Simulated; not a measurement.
# Ca2C2N4, PBE: a self-consistent calculation at fixed positions

Program: an electronic-structure code (development build), plane waves with its own PAW datasets. The cell is strained, with displaced atoms. It was generated, and needn't be a real material.

## Input

Lengths are in Å, energies in eV and positions fractional. Keys for the starting density, mixing and convergence are left out.

```yaml
crystal:
  lattice:
    - [0.056944, -2.002145, 3.081952]
    - [2.533591, -4.824172, -2.894197]
    - [4.105855, 1.38536, 3.069202]
  atoms:
    - { symbol: Ca, position: [0.001553, 0.994872, 0.997003] }
    - { symbol: Ca, position: [0.50845, 0.503135, 0.002908] }
    - { symbol: C, position: [0.256044, 0.256726, 0.49384] }
    - { symbol: C, position: [0.750773, 0.747799, 0.499749] }
    - { symbol: "N", position: [0.372362, 0.212379, 0.249693] }
    - { symbol: "N", position: [0.878167, 0.708144, 0.256909] }
    - { symbol: "N", position: [0.099891, 0.293867, 0.759613] }
    - { symbol: "N", position: [0.628134, 0.784481, 0.746463] }
kpoints:
  mp_grid: { grid: [5, 3, 4], shift: [0.5, 0.5, 0.0] }
magnetization:
  spin_polarized: false
scf:
  occupations: { method: fermi_dirac }
  lower_state_search: "off"
hamiltonian:
  pseudopotentials: { kind: paw }
  xc: pbe
basis:
  ecutwfc: 420
```

## Result

- Free energy: -5678.0956 eV per cell, -709.7619 eV per atom (its zero depends on the PAW datasets)
- Energy extrapolated to zero smearing: -5678.0956 eV per cell
- Valence electrons: 48
- k-points at the start of the run: 31
- Spin: not polarised

Electrons near each atom are the smooth valence density's integral over a sphere (radii in Å: Ca 1.40, C 1.06, N 1.02). The spheres may overlap, only waves up to 11 Å⁻¹ are summed, and the values aren't ionic charges.

| Atom | Electrons |
|---|---|
| Ca 1 | 8.59 |
| Ca 2 | 8.65 |
| C 3 | 5.15 |
| C 4 | 5.51 |
| N 5 | 5.44 |
| N 6 | 5.48 |
| N 7 | 5.24 |
| N 8 | 5.44 |

Long-wave Fourier components of the smooth valence density, as the integral over the cell of the density times exp(-iG·r), in electrons:

| h k l | d, Å | Re | Im |
|---|---|---|---|
| 0 1 0 | 6.061 | -0.60 | 0.47 |
| 0 0 1 | 4.881 | 9.25 | -0.06 |
| 0 1 -1 | 4.196 | 0.27 | -0.30 |
| 0 1 1 | 3.501 | -0.08 | -0.03 |
| 1 0 1 | 3.456 | -0.51 | 0.50 |
| 1 0 0 | 3.419 | 0.48 | 0.73 |
| 1 1 0 | 3.118 | -4.97 | -0.55 |
| 1 -1 1 | 3.036 | -5.34 | -0.65 |
| 0 2 0 | 3.030 | -5.39 | 0.20 |
| 1 1 1 | 2.969 | 23.0 | -0.21 |
| 1 -1 0 | 2.855 | 21.3 | -0.28 |
| 0 2 -1 | 2.816 | 20.9 | 0.08 |
| 1 0 2 | 2.455 | -0.16 | 0.78 |
| 0 0 2 | 2.441 | 1.11 | 0.63 |

This state isn't known to be the ground state.
